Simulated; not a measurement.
# Rh2Br6Pd, a composed functional: a self-consistent calculation at fixed positions

Program: an electronic-structure code (development build), plane waves with its own PAW datasets. The cell is a crystal's, with a point defect. It was generated, and needn't be a real material.

## Input

Lengths are in Å, energies in eV and positions fractional. Keys for the starting density, mixing and convergence are left out.

```yaml
crystal:
  lattice:
    - [6.734011, 0.162533, 0.050971]
    - [-3.226248, 5.778415, 0.021266]
    - [0.046047, 0.048768, 6.038649]
  atoms:
    - { symbol: Rh, position: [0.961958, 0.008125, 0.987264] }
    - { symbol: Rh, position: [0.021196, 0.038188, 0.474239] }
    - { symbol: Br, position: [0.30205, 0.291556, 0.226485] }
    - { symbol: Br, position: [0.981079, 0.32251, 0.710659] }
    - { symbol: Br, position: [0.698965, 0.024722, 0.22791] }
    - { symbol: Br, position: [0.700277, 0.720486, 0.749884] }
    - { symbol: Br, position: [0.948722, 0.66785, 0.241181] }
    - { symbol: Br, position: [0.31897, 0.043561, 0.743086] }
    - { symbol: Pd, position: [0.711579, 0.333198, 0.022088] }
kpoints:
  mp_grid: { grid: [3, 3, 3], shift: [0.0, 0.0, 0.0] }
magnetization:
  spin_polarized: false
scf:
  occupations: { method: fermi_dirac }
  lower_state_search: "off"
hamiltonian:
  pseudopotentials: { kind: paw }
  xc: { exchange: { b88: 0.87, rpbe: 0.13 }, correlation: pbe }
basis:
  ecutwfc: 420
```

## Result

- Free energy: -36592.8864 eV per cell, -4065.8763 eV per atom (its zero depends on the PAW datasets)
- Energy extrapolated to zero smearing: -36592.8144 eV per cell
- Valence electrons: 94
- k-points at the start of the run: 14
- Spin: not polarised

Electrons near each atom are the smooth valence density's integral over a sphere (radii in Å: Rh 1.40, Br 1.40, Pd 1.40). The spheres may overlap, only waves up to 11 Å⁻¹ are summed, and the values aren't ionic charges.

| Atom | Electrons |
|---|---|
| Rh 1 | 16.26 |
| Rh 2 | 16.22 |
| Br 3 | 6.15 |
| Br 4 | 6.11 |
| Br 5 | 6.31 |
| Br 6 | 6.09 |
| Br 7 | 6.12 |
| Br 8 | 6.03 |
| Pd 9 | 17.26 |

Long-wave Fourier components of the smooth valence density, as its integral over the cell times exp(-iG·r), in electrons:

| h k l | d, Å | Re | Im |
|---|---|---|---|
| 0 0 1 | 6.038 | 16.2 | -3.42 |
| 1 0 0 | 5.958 | 28.6 | 19.6 |
| 0 1 0 | 5.854 | 24.4 | -20.4 |
| 1 -1 0 | 5.716 | 20.8 | -6.14 |
| 1 0 1 | 4.286 | -2.58 | 17.7 |
| 0 1 1 | 4.236 | -8.49 | -8.67 |
| 1 0 -1 | 4.197 | -6.72 | 19.6 |
| 0 1 -1 | 4.171 | -3.43 | -9.78 |
| 1 -1 1 | 4.161 | -11.6 | -7.60 |
| 1 -1 -1 | 4.141 | -7.57 | -7.88 |
| 1 1 0 | 3.448 | 22.2 | -5.57 |
| 2 -1 0 | 3.364 | 22.6 | -2.52 |
| 1 -2 0 | 3.308 | 27.0 | 2.88 |
| 1 1 1 | 3.022 | 22.6 | 1.47 |

This state isn't known to be the ground state.
